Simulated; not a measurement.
# Nb2S2CSe, a composed functional: a self-consistent calculation at fixed positions

Program: an electronic-structure code (development build), plane waves with its own PAW datasets. The cell is a crystal's, with a point defect. It was generated, and needn't be a real material.

## Input

Lengths are in Å, energies in eV and positions fractional. Keys for the starting density, mixing and convergence are left out.

```yaml
crystal:
  lattice:
    - [3.533521, -0.006279, -0.074837]
    - [-1.772199, 3.05288, 0.039579]
    - [-0.195666, 0.006521, 8.966046]
  atoms:
    - { symbol: Nb, position: [0.356837, 0.699146, 0.144538], spin: 1.0 }
    - { symbol: Nb, position: [0.662973, 0.346858, 0.849789], spin: 1.0 }
    - { symbol: S, position: [0.350891, 0.681942, 0.664997] }
    - { symbol: S, position: [0.65304, 0.341555, 0.340472] }
    - { symbol: C, position: [0.025736, 0.97464, 0.996359] }
    - { symbol: Se, position: [0.043382, 0.079751, 0.435173] }
kpoints:
  mp_grid: { grid: [4, 4, 1], shift: [0, 0, 0] }
magnetization:
  spin_polarized: true
scf:
  occupations: { method: fermi_dirac, width: 0.0684 }
hamiltonian:
  pseudopotentials: { kind: paw }
  xc:
    exchange: hjs_pbesol
    correlation: pbesol
    exx: { coeff: 0.213, omega: 0.244 }
total_charge: -2
basis:
  ecutwfc: 420
```

## Result

The hybrid ran on the mesh above. Its free energy and density were then corrected to a 6×6×2 mesh, by adding the change that a PBEsol run showed between the two meshes.

- Free energy: -16454.3845 eV per cell, -2742.3974 eV per atom (its zero depends on the PAW datasets)
- Valence electrons: 60
- k-points at the start of the run: 10
- Spin: collinear, with every site's spin moment under 0.01 μB

Electrons near each atom are the smooth valence density's integral over a sphere (radii in Å: Nb 1.40, S 1.32, C 1.06, Se 1.40). The spheres may overlap, only waves up to 11 Å⁻¹ are summed, and the values aren't ionic charges.

| Atom | Electrons |
|---|---|
| Nb 1 | 11.49 |
| Nb 2 | 11.42 |
| S 3 | 5.56 |
| S 4 | 6.18 |
| C 5 | 3.72 |
| Se 6 | 15.86 |

Long-wave Fourier components of the smooth valence density, as its integral over the cell times exp(-iG·r), in electrons:

| h k l | d, Å | Re | Im |
|---|---|---|---|
| 0 0 1 | 8.960 | -1.52 | -5.56 |
| 0 0 2 | 4.480 | 3.30 | 9.60 |
| 1 -1 0 | 3.061 | 4.12 | 1.10 |
| 1 0 0 | 3.051 | 1.96 | -2.91 |
| 0 1 0 | 3.050 | 3.38 | -3.73 |
| 0 0 3 | 2.987 | -8.64 | -10.9 |
| 1 -1 -1 | 2.930 | -16.4 | 0.64 |
| 1 0 -1 | 2.921 | -3.95 | 5.99 |
| 0 1 1 | 2.888 | -5.02 | 0.86 |
| 0 1 -1 | 2.886 | -11.9 | 10.5 |
| 1 -1 1 | 2.863 | -3.72 | -6.51 |
| 1 0 1 | 2.857 | -16.2 | -1.29 |
| 1 -1 -2 | 2.573 | -0.35 | -6.76 |
| 1 0 -2 | 2.566 | 20.7 | -9.95 |

This state isn't known to be the ground state.
